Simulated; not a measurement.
# W2SrSi2, a composed functional: a self-consistent calculation at fixed positions

Program: an electronic-structure code (development build), plane waves with its own PAW datasets. The cell is a known structure type with other elements put in, then strained and with its atoms displaced. It was generated, and needn't be a real material.

## Input

Lengths are in Å, energies in eV and positions fractional. Keys for the starting density, mixing and convergence are left out.

```yaml
crystal:
  lattice:
    - [0.039411, 4.204149, -0.01719]
    - [4.158021, 0.039411, 0.012425]
    - [2.084284, 2.141747, -4.692267]
  atoms:
    - { symbol: W, position: [0.717875, 0.247485, 0.514011] }
    - { symbol: W, position: [0.297623, 0.742736, 0.455382] }
    - { symbol: Sr, position: [0.004802, 0.980011, 0.061945] }
    - { symbol: Si, position: [0.403046, 0.396438, 0.193983] }
    - { symbol: Si, position: [0.647416, 0.668622, 0.758264] }
kpoints:
  mp_grid: { grid: [3, 3, 3], shift: [0, 0, 0] }
magnetization:
  spin_polarized: false
scf:
  occupations: { method: fermi_dirac }
hamiltonian:
  pseudopotentials: { kind: paw }
  xc: { exchange: pbe, correlation: pbe, exx: { coeff: 0.271 } }
basis:
  ecutwfc: 420
```

## Result

The hybrid ran on the mesh above. Its free energy and density were then corrected to a 5×5×4 mesh, by adding the change that a PBE run showed between the two meshes.

- Free energy: -25582.0313 eV per cell, -5116.4063 eV per atom (its zero depends on the PAW datasets)
- Valence electrons: 46
- k-points at the start of the run: 14
- Spin: not polarised

Electrons near each atom are the smooth valence density's integral over a sphere (radii in Å: W 1.40, Sr 1.40, Si 1.40). The spheres may overlap, only waves up to 11 Å⁻¹ are summed, and the values aren't ionic charges.

| Atom | Electrons |
|---|---|
| W 1 | 12.77 |
| W 2 | 12.76 |
| Sr 3 | 8.42 |
| Si 4 | 4.36 |
| Si 5 | 4.39 |

Long-wave Fourier components of the smooth valence density, as its integral over the cell times exp(-iG·r), in electrons:

| h k l | d, Å | Re | Im |
|---|---|---|---|
| 0 0 1 | 4.690 | -13.3 | -4.53 |
| 1 0 1 | 3.848 | 3.59 | -2.38 |
| 1 0 0 | 3.824 | -1.36 | 0.50 |
| 0 1 0 | 3.809 | 3.23 | 1.26 |
| 0 1 1 | 3.792 | 6.11 | -0.89 |
| 1 1 1 | 2.984 | -8.01 | -3.01 |
| 1 -1 0 | 2.928 | -7.17 | 0.55 |
| 1 1 2 | 2.519 | 14.7 | -0.25 |
| 1 0 2 | 2.519 | 4.32 | -2.34 |
| 1 1 0 | 2.516 | 14.7 | 0.16 |
| 0 1 -1 | 2.506 | 1.97 | 1.50 |
| 1 0 -1 | 2.499 | 8.75 | 0.28 |
| 1 -1 1 | 2.495 | 14.5 | -1.61 |
| 0 1 2 | 2.491 | -0.91 | -3.08 |

This state isn't known to be the ground state.
